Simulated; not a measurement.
# Ba2MnTeO6, PBE: a self-consistent calculation at fixed positions

Program: an electronic-structure code (development build), plane waves with its own PAW datasets. The cell is strained, with displaced atoms. It was generated, and needn't be a real material.

## Input

Lengths are in Å, energies in eV and positions fractional. Keys for the starting density, mixing and convergence are left out.

```yaml
crystal:
  lattice:
    - [-0.076038, 4.011691, 4.125093]
    - [4.23698, 0.0235, 4.025556]
    - [4.304639, 3.979812, -0.044159]
  atoms:
    - { symbol: Ba, position: [0.303567, 0.236712, 0.24468] }
    - { symbol: Ba, position: [0.806598, 0.722463, 0.746389] }
    - { symbol: Mn, position: [0.011199, 0.036941, 0.941669] }
    - { symbol: Te, position: [0.51013, 0.474008, 0.528908] }
    - { symbol: O, position: [0.750318, 0.275656, 0.282079] }
    - { symbol: O, position: [0.260293, 0.706805, 0.269753] }
    - { symbol: O, position: [0.283016, 0.720258, 0.740984] }
    - { symbol: O, position: [0.744655, 0.299075, 0.744118] }
    - { symbol: O, position: [0.277902, 0.269222, 0.746147] }
    - { symbol: O, position: [0.696602, 0.728343, 0.29354] }
kpoints:
  mp_grid: { grid: [4, 4, 4], shift: [0.0, 0.0, 0.5] }
magnetization:
  spin_polarized: false
scf:
  occupations: { method: fermi_dirac }
  lower_state_search: "off"
hamiltonian:
  pseudopotentials: { kind: paw }
  xc: pbe
basis:
  ecutwfc: 420
```

## Result

- Free energy: -26182.3898 eV per cell, -2618.2390 eV per atom (its zero depends on the PAW datasets)
- Energy extrapolated to zero smearing: -26182.2253 eV per cell
- Valence electrons: 87
- k-points at the start of the run: 32
- Spin: not polarised

Electrons near each atom are the smooth valence density's integral over a sphere (radii in Å: Ba 1.40, Mn 1.40, Te 1.40, O 0.95). The spheres may overlap, only waves up to 11 Å⁻¹ are summed, and the values aren't ionic charges.

| Atom | Electrons |
|---|---|
| Ba 1 | 7.42 |
| Ba 2 | 7.41 |
| Mn 3 | 14.40 |
| Te 4 | 15.88 |
| O 5 | 5.71 |
| O 6 | 5.66 |
| O 7 | 5.71 |
| O 8 | 5.88 |
| O 9 | 5.84 |
| O 10 | 5.80 |

Long-wave Fourier components of the smooth valence density, as the integral over the cell of the density times exp(-iG·r), in electrons:

| h k l | d, Å | Re | Im |
|---|---|---|---|
| 1 0 0 | 4.839 | -3.95 | -0.29 |
| 0 0 1 | 4.787 | -4.11 | 6.89 |
| 1 1 1 | 4.728 | -2.16 | 2.01 |
| 0 1 0 | 4.689 | -6.71 | -4.74 |
| 0 1 1 | 4.307 | 23.2 | -1.62 |
| 1 1 0 | 4.095 | 23.0 | -2.29 |
| 1 0 1 | 3.984 | 22.4 | 2.37 |
| 1 0 -1 | 3.020 | 17.0 | -7.10 |
| 1 -1 0 | 2.927 | 16.5 | -1.73 |
| 1 1 2 | 2.922 | 16.0 | 2.54 |
| 1 2 1 | 2.918 | 16.9 | -0.66 |
| 2 1 1 | 2.875 | 16.2 | -6.43 |
| 0 1 -1 | 2.836 | 14.8 | -2.69 |
| 1 -1 -1 | 2.595 | -0.04 | -2.11 |

This state isn't known to be the ground state. Spin polarisation was switched off, and a magnetic state may lie much lower.
